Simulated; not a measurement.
# Ag12S3SeI4, r2SCAN: a self-consistent calculation at fixed positions

Program: an electronic-structure code (development build), plane waves with its own PAW datasets. The cell is a crystal's, with a point defect. It was generated, and needn't be a real material.

## Input

Lengths are in Å, energies in eV and positions fractional. Keys for the starting density, mixing and convergence are left out.

```yaml
crystal:
  lattice:
    - [4.945341, 4.828292, -4.880221]
    - [-5.041571, 4.984953, 4.940653]
    - [4.980268, -0.017899, 4.897249]
  atoms:
    - { symbol: Ag, position: [0.379652, 0.105445, 0.238876] }
    - { symbol: Ag, position: [0.861227, 0.612217, 0.282215] }
    - { symbol: Ag, position: [0.130114, 0.335431, 0.776543] }
    - { symbol: Ag, position: [0.629323, 0.848716, 0.781374] }
    - { symbol: Ag, position: [0.352363, 0.105398, 0.753395] }
    - { symbol: Ag, position: [0.834016, 0.563345, 0.70566] }
    - { symbol: Ag, position: [0.078959, 0.358433, 0.254284] }
    - { symbol: Ag, position: [0.623961, 0.896138, 0.258655] }
    - { symbol: Ag, position: [0.013005, 0.992252, 0.499591] }
    - { symbol: Ag, position: [0.495446, 0.502015, 0.528081] }
    - { symbol: Ag, position: [0.755179, 0.273272, 0.02926] }
    - { symbol: Ag, position: [0.223914, 0.74639, 0.017096] }
    - { symbol: S, position: [0.274132, 0.249053, 0.529077] }
    - { symbol: S, position: [0.764287, 0.76975, 0.477395] }
    - { symbol: S, position: [0.525607, 0.012633, 0.981021] }
    - { symbol: Se, position: [0.01992, 0.529936, 0.037138] }
    - { symbol: I, position: [0.986086, 0.000508, 0.993721] }
    - { symbol: I, position: [0.482005, 0.501616, 0.003618] }
    - { symbol: I, position: [0.717252, 0.233918, 0.487502] }
    - { symbol: I, position: [0.310902, 0.775593, 0.510523] }
kpoints:
  mp_grid: { grid: [3, 3, 3], shift: [0.0, 0.0, 0.0] }
magnetization:
  spin_polarized: false
scf:
  occupations: { method: gaussian, width: 0.0413 }
  lower_state_search: "off"
hamiltonian:
  pseudopotentials: { kind: paw }
  xc: r2scan
basis:
  ecutwfc: 500
```

## Result

- Free energy: -129554.7126 eV per cell, -6477.7356 eV per atom (its zero depends on the PAW datasets)
- Energy extrapolated to zero smearing: -129554.7126 eV per cell
- Valence electrons: 330
- k-points at the start of the run: 14
- Spin: not polarised

Electrons near each atom are the smooth valence density's integral over a sphere (radii in Å: Ag 1.40, S 1.32, Se 1.40, I 1.40). The spheres may overlap, only waves up to 11 Å⁻¹ are summed, and the values aren't ionic charges.

| Atom | Electrons |
|---|---|
| Ag 1 | 17.95 |
| Ag 2 | 18.21 |
| Ag 3 | 17.98 |
| Ag 4 | 18.03 |
| Ag 5 | 18.13 |
| Ag 6 | 17.88 |
| Ag 7 | 18.03 |
| Ag 8 | 18.03 |
| Ag 9 | 18.03 |
| Ag 10 | 18.01 |
| Ag 11 | 18.02 |
| Ag 12 | 18.30 |
| S 13 | 5.63 |
| S 14 | 5.63 |
| S 15 | 5.57 |
| Se 16 | 15.86 |
| I 17 | 15.07 |
| I 18 | 15.07 |
| I 19 | 15.09 |
| I 20 | 15.10 |

Long-wave Fourier components of the smooth valence density, as its integral over the cell times exp(-iG·r), in electrons:

| h k l | d, Å | Re | Im |
|---|---|---|---|
| 0 1 0 | 8.121 | -5.36 | -3.66 |
| 1 0 0 | 7.952 | 3.40 | 4.20 |
| 1 -1 0 | 7.001 | -11.1 | -3.21 |
| 0 0 1 | 6.984 | 7.41 | -5.38 |
| 0 1 -1 | 5.331 | -9.39 | -1.34 |
| 1 0 1 | 5.262 | 23.4 | -17.3 |
| 0 1 1 | 5.260 | -6.81 | -4.79 |
| 1 0 -1 | 5.233 | 6.15 | 1.82 |
| 1 -1 1 | 4.986 | -33.8 | 33.3 |
| 1 1 0 | 4.906 | -32.6 | -21.4 |
| 1 -1 -1 | 4.904 | -33.0 | -14.5 |
| 1 -2 0 | 4.252 | 12.5 | 4.83 |
| 2 -1 0 | 4.179 | -3.37 | -3.84 |
| 0 2 0 | 4.061 | 18.6 | 3.32 |

This state isn't known to be the ground state.
